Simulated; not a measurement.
# Rb3IO, PBE: a self-consistent calculation at fixed positions

Program: an electronic-structure code (development build), plane waves with its own PAW datasets. The cell is a crystal's, with a point defect. It was generated, and needn't be a real material.

## Input

Lengths are in Å, energies in eV and positions fractional. Keys for the starting density, mixing and convergence are left out.

```yaml
crystal:
  lattice:
    - [5.909613, 0.006585, -0.001392]
    - [0.006585, 5.885524, -0.052181]
    - [-0.001392, -0.052181, 5.926925]
  atoms:
    - { symbol: Rb, position: [0.470798, 0.509005, 0.957987] }
    - { symbol: Rb, position: [0.032747, 0.539238, 0.482677] }
    - { symbol: Rb, position: [0.522864, 0.040066, 0.460832] }
    - { symbol: I, position: [0.993817, 0.984253, 0.018277] }
    - { symbol: O, position: [0.499082, 0.497884, 0.517435] }
kpoints:
  mp_grid: { grid: [3, 3, 3], shift: [0.0, 0.5, 0.5] }
magnetization:
  spin_polarized: false
scf:
  occupations: { method: fermi_dirac }
  lower_state_search: "off"
hamiltonian:
  pseudopotentials: { kind: paw }
  xc: pbe
basis:
  ecutwfc: 420
```

## Result

- Free energy: -17885.6249 eV per cell, -3577.1250 eV per atom (its zero depends on the PAW datasets)
- Energy extrapolated to zero smearing: -17885.6235 eV per cell
- Valence electrons: 50
- k-points at the start of the run: 14
- Spin: not polarised

Electrons near each atom are the smooth valence density's integral over a sphere (radii in Å: Rb 1.40, I 1.40, O 0.95). The spheres may overlap, only waves up to 11 Å⁻¹ are summed, and the values aren't ionic charges.

| Atom | Electrons |
|---|---|
| Rb 1 | 7.48 |
| Rb 2 | 7.46 |
| Rb 3 | 7.47 |
| I 4 | 15.10 |
| O 5 | 5.48 |

Long-wave Fourier components of the smooth valence density, as its integral over the cell times exp(-iG·r), in electrons:

| h k l | d, Å | Re | Im |
|---|---|---|---|
| 0 0 1 | 5.926 | 1.56 | -1.73 |
| 1 0 0 | 5.910 | 1.63 | -1.15 |
| 0 1 0 | 5.885 | 1.53 | 1.79 |
| 0 1 -1 | 4.213 | 13.0 | 5.96 |
| 1 0 -1 | 4.186 | 12.4 | 2.60 |
| 1 0 1 | 4.184 | 13.2 | -2.91 |
| 1 1 0 | 4.175 | 13.5 | 7.32 |
| 1 -1 0 | 4.165 | 12.5 | -0.29 |
| 0 1 1 | 4.139 | 12.7 | -2.68 |
| 1 1 -1 | 3.434 | 18.9 | -3.96 |
| 1 -1 1 | 3.428 | 19.8 | 3.38 |
| 1 1 1 | 3.392 | 20.0 | 0.21 |
| 1 -1 -1 | 3.388 | 20.6 | -0.98 |
| 0 0 2 | 2.963 | 25.3 | 1.60 |

This state isn't known to be the ground state.
